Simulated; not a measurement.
# CmO2, r2SCAN50: a self-consistent calculation at fixed positions

Program: an electronic-structure code (development build), plane waves with its own PAW datasets. The cell is a known structure type with other elements put in, at an estimated volume. It was generated, and needn't be a real material.

## Input

Lengths are in Å, energies in eV and positions fractional. Keys for the starting density, mixing and convergence are left out.

```yaml
crystal:
  lattice:
    - [0.0, 2.667632, 2.667632]
    - [2.667632, 0.0, 2.667632]
    - [2.667632, 2.667632, 0.0]
  atoms:
    - { symbol: Cm, position: [0.0, 0.0, 0.0], spin: 7.0 }
    - { symbol: O, position: [0.25, 0.25, 0.25] }
    - { symbol: O, position: [0.75, 0.75, 0.75] }
kpoints:
  mp_grid: { grid: [6, 6, 6], shift: [0, 0, 0] }
magnetization:
  spin_polarized: true
scf:
  occupations: { method: fermi_dirac }
hamiltonian:
  pseudopotentials: { kind: paw }
  xc: r2scan50
basis:
  ecutwfc: 500
```

## Result

- Free energy: -17324.7773 eV per cell, -5774.9258 eV per atom (its zero depends on the PAW datasets)
- Energy extrapolated to zero smearing: -17324.7773 eV per cell
- Valence electrons: 30
- k-points at the start of the run: 16
- Spin: collinear
- Total spin moment of the cell: about 6.0 μB

Electrons near each atom are the smooth valence density's integral over a sphere (radii in Å: Cm 1.40, O 0.95). The spheres may overlap, only waves up to 11 Å⁻¹ are summed, and the values aren't ionic charges. The spin moments are the program's own, from other spheres that don't overlap.

| Atom | Electrons | Spin moment, μB |
|---|---|---|
| Cm 1 | 15.24 | 5.75 |
| O 2 | 5.84 | -0.07 |
| O 3 | 5.84 | -0.07 |

Long-wave Fourier components of the smooth valence density, as its integral over the cell times exp(-iG·r), in electrons:

| h k l | d, Å | Re | Im |
|---|---|---|---|
| 0 0 1 | 3.080 | 9.66 | 0.00 |
| 0 1 0 | 3.080 | 9.66 | 0.00 |
| 1 0 0 | 3.080 | 9.66 | 0.00 |
| 1 1 1 | 3.080 | 9.66 | 0.00 |
| 0 1 1 | 2.668 | -0.26 | 0.00 |
| 1 0 1 | 2.668 | -0.26 | 0.00 |
| 1 1 0 | 2.668 | -0.26 | 0.00 |
| 0 1 -1 | 1.886 | 10.4 | 0.00 |
| 1 0 -1 | 1.886 | 10.4 | 0.00 |
| 1 1 2 | 1.886 | 10.4 | 0.00 |
| 1 2 1 | 1.886 | 10.4 | 0.00 |
| 1 -1 0 | 1.886 | 10.4 | 0.00 |
| 2 1 1 | 1.886 | 10.4 | 0.00 |
| 0 1 2 | 1.609 | 3.25 | 0.00 |

This state isn't known to be the ground state. An open f shell has many self-consistent states, and a run often ends in a higher one.
